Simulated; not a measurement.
# C4B4Gd2, PBE: a self-consistent calculation at fixed positions

Program: an electronic-structure code (development build), plane waves with its own PAW datasets. The cell is a known structure type with other elements put in, at an estimated volume. It was generated, and needn't be a real material.

## Input

Lengths are in Å, energies in eV and positions fractional. Keys for the starting density, mixing and convergence are left out.

```yaml
crystal:
  lattice:
    - [5.43964639, 0.0, 0.0]
    - [0.0, 5.43964639, 0.0]
    - [0.0, 0.0, 3.60674366]
  atoms:
    - { symbol: C, position: [0.163, 0.663, 0.5] }
    - { symbol: C, position: [0.337, 0.163, 0.5] }
    - { symbol: C, position: [0.837, 0.337, 0.5] }
    - { symbol: C, position: [0.663, 0.837, 0.5] }
    - { symbol: B, position: [0.364, 0.864, 0.5] }
    - { symbol: B, position: [0.136, 0.364, 0.5] }
    - { symbol: B, position: [0.636, 0.136, 0.5] }
    - { symbol: B, position: [0.864, 0.636, 0.5] }
    - { symbol: Gd, position: [0.0, 0.0, 0.0], spin: 7.0 }
    - { symbol: Gd, position: [0.5, 0.5, 0.0], spin: -7.0 }
kpoints:
  mp_grid: { grid: [4, 4, 5], shift: [0.5, 0.5, 0.5] }
magnetization:
  spin_polarized: true
scf:
  occupations: { method: fermi_dirac, width: 0.1065 }
hamiltonian:
  pseudopotentials: { kind: paw }
  xc: pbe
basis:
  ecutwfc: 420
```

## Result

- Free energy: -20296.2441 eV per cell, -2029.6244 eV per atom (its zero depends on the PAW datasets)
- Energy extrapolated to zero smearing: -20296.1848 eV per cell
- Valence electrons: 64
- k-points at the start of the run: 12
- Spin: collinear
- Total spin moment of the cell: about 0.0 μB

Electrons near each atom are the smooth valence density's integral over a sphere (radii in Å: C 1.06, B 1.15, Gd 1.40). The spheres may overlap, only waves up to 11 Å⁻¹ are summed, and the values aren't ionic charges. The spin moments are the program's own, from other spheres that don't overlap.

| Atom | Electrons | Spin moment, μB |
|---|---|---|
| C 1 | 4.23 | 0.00 |
| C 2 | 4.23 | 0.00 |
| C 3 | 4.23 | 0.00 |
| C 4 | 4.23 | 0.00 |
| B 5 | 3.67 | 0.00 |
| B 6 | 3.67 | 0.00 |
| B 7 | 3.67 | 0.00 |
| B 8 | 3.67 | 0.00 |
| Gd 9 | 15.82 | 6.86 |
| Gd 10 | 15.82 | -6.86 |

Long-wave Fourier components of the smooth valence density, as its integral over the cell times exp(-iG·r), in electrons:

| h k l | d, Å | Re | Im |
|---|---|---|---|
| 1 1 0 | 3.846 | 18.6 | 0.00 |
| 1 -1 0 | 3.846 | 18.6 | 0.00 |
| 0 0 1 | 3.607 | 5.83 | 0.00 |
| 0 2 0 | 2.720 | 14.2 | 0.00 |
| 2 0 0 | 2.720 | 14.2 | 0.00 |
| 1 1 1 | 2.631 | 22.5 | 0.00 |
| 1 1 -1 | 2.631 | 22.5 | 0.00 |
| 1 -1 1 | 2.631 | 22.5 | 0.00 |
| 1 -1 -1 | 2.631 | 22.5 | 0.00 |
| 1 2 0 | 2.433 | -2.87 | 0.00 |
| 1 -2 0 | 2.433 | 2.87 | 0.00 |
| 2 1 0 | 2.433 | 2.87 | 0.00 |
| 2 -1 0 | 2.433 | -2.87 | 0.00 |
| 0 2 1 | 2.172 | 18.0 | 0.00 |

This state isn't known to be the ground state.
